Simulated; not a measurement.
# Mg2In4S8, PBE: a self-consistent calculation at fixed positions

Program: an electronic-structure code (development build), plane waves with its own PAW datasets. The cell is strained, with displaced atoms. It was generated, and needn't be a real material.

## Input

Lengths are in Å, energies in eV and positions fractional. Keys for the starting density, mixing and convergence are left out.

```yaml
crystal:
  lattice:
    - [-0.021908, 5.323417, 5.323945]
    - [5.305506, -0.012417, 5.314454]
    - [5.296858, 5.305277, -0.003769]
  atoms:
    - { symbol: Mg, position: [0.99925, 0.000594, 0.003154] }
    - { symbol: Mg, position: [0.240509, 0.246958, 0.251634] }
    - { symbol: In, position: [0.624666, 0.619161, 0.627546] }
    - { symbol: In, position: [0.135105, 0.616646, 0.613741] }
    - { symbol: In, position: [0.628439, 0.629993, 0.121249] }
    - { symbol: In, position: [0.61733, 0.130897, 0.627822] }
    - { symbol: S, position: [0.381538, 0.385785, 0.377346] }
    - { symbol: S, position: [0.407822, 0.871032, 0.858523] }
    - { symbol: S, position: [0.393341, 0.391873, 0.836135] }
    - { symbol: S, position: [0.864927, 0.408113, 0.864367] }
    - { symbol: S, position: [0.847614, 0.384875, 0.385739] }
    - { symbol: S, position: [0.867733, 0.86661, 0.862002] }
    - { symbol: S, position: [0.380983, 0.857107, 0.378489] }
    - { symbol: S, position: [0.860179, 0.875696, 0.400503] }
kpoints:
  mp_grid: { grid: [3, 3, 3], shift: [0.0, 0.5, 0.5] }
magnetization:
  spin_polarized: false
scf:
  occupations: { method: fermi_dirac }
  lower_state_search: "off"
hamiltonian:
  pseudopotentials: { kind: paw }
  xc: pbe
basis:
  ecutwfc: 420
```

## Result

- Free energy: -33466.2219 eV per cell, -2390.4444 eV per atom (its zero depends on the PAW datasets)
- Energy extrapolated to zero smearing: -33466.2219 eV per cell
- Valence electrons: 120
- k-points at the start of the run: 14
- Spin: not polarised

Electrons near each atom are the smooth valence density's integral over a sphere (radii in Å: Mg 1.40, In 1.40, S 1.32). The spheres may overlap, only waves up to 11 Å⁻¹ are summed, and the values aren't ionic charges.

| Atom | Electrons |
|---|---|
| Mg 1 | 9.00 |
| Mg 2 | 9.05 |
| In 3 | 11.55 |
| In 4 | 11.51 |
| In 5 | 11.51 |
| In 6 | 11.55 |
| S 7 | 5.44 |
| S 8 | 5.45 |
| S 9 | 5.48 |
| S 10 | 5.45 |
| S 11 | 5.45 |
| S 12 | 5.42 |
| S 13 | 5.43 |
| S 14 | 5.42 |

Long-wave Fourier components of the smooth valence density, as its integral over the cell times exp(-iG·r), in electrons:

| h k l | d, Å | Re | Im |
|---|---|---|---|
| 1 0 0 | 6.160 | -9.66 | 8.92 |
| 0 1 0 | 6.145 | -9.42 | 8.35 |
| 0 0 1 | 6.132 | -9.73 | 9.04 |
| 1 1 1 | 6.126 | -9.62 | -9.25 |
| 1 1 0 | 5.321 | -0.12 | -0.64 |
| 1 0 1 | 5.321 | -0.28 | -0.50 |
| 0 1 1 | 5.312 | 1.58 | -0.16 |
| 1 -1 0 | 3.770 | 15.8 | 0.38 |
| 2 1 1 | 3.764 | 15.6 | 0.38 |
| 1 0 -1 | 3.764 | 16.0 | 3.41 |
| 0 1 -1 | 3.760 | 15.8 | 1.96 |
| 1 2 1 | 3.755 | 15.6 | 0.26 |
| 1 1 2 | 3.748 | 15.6 | 0.58 |
| 2 0 1 | 3.215 | 17.7 | 18.6 |

This state isn't known to be the ground state.
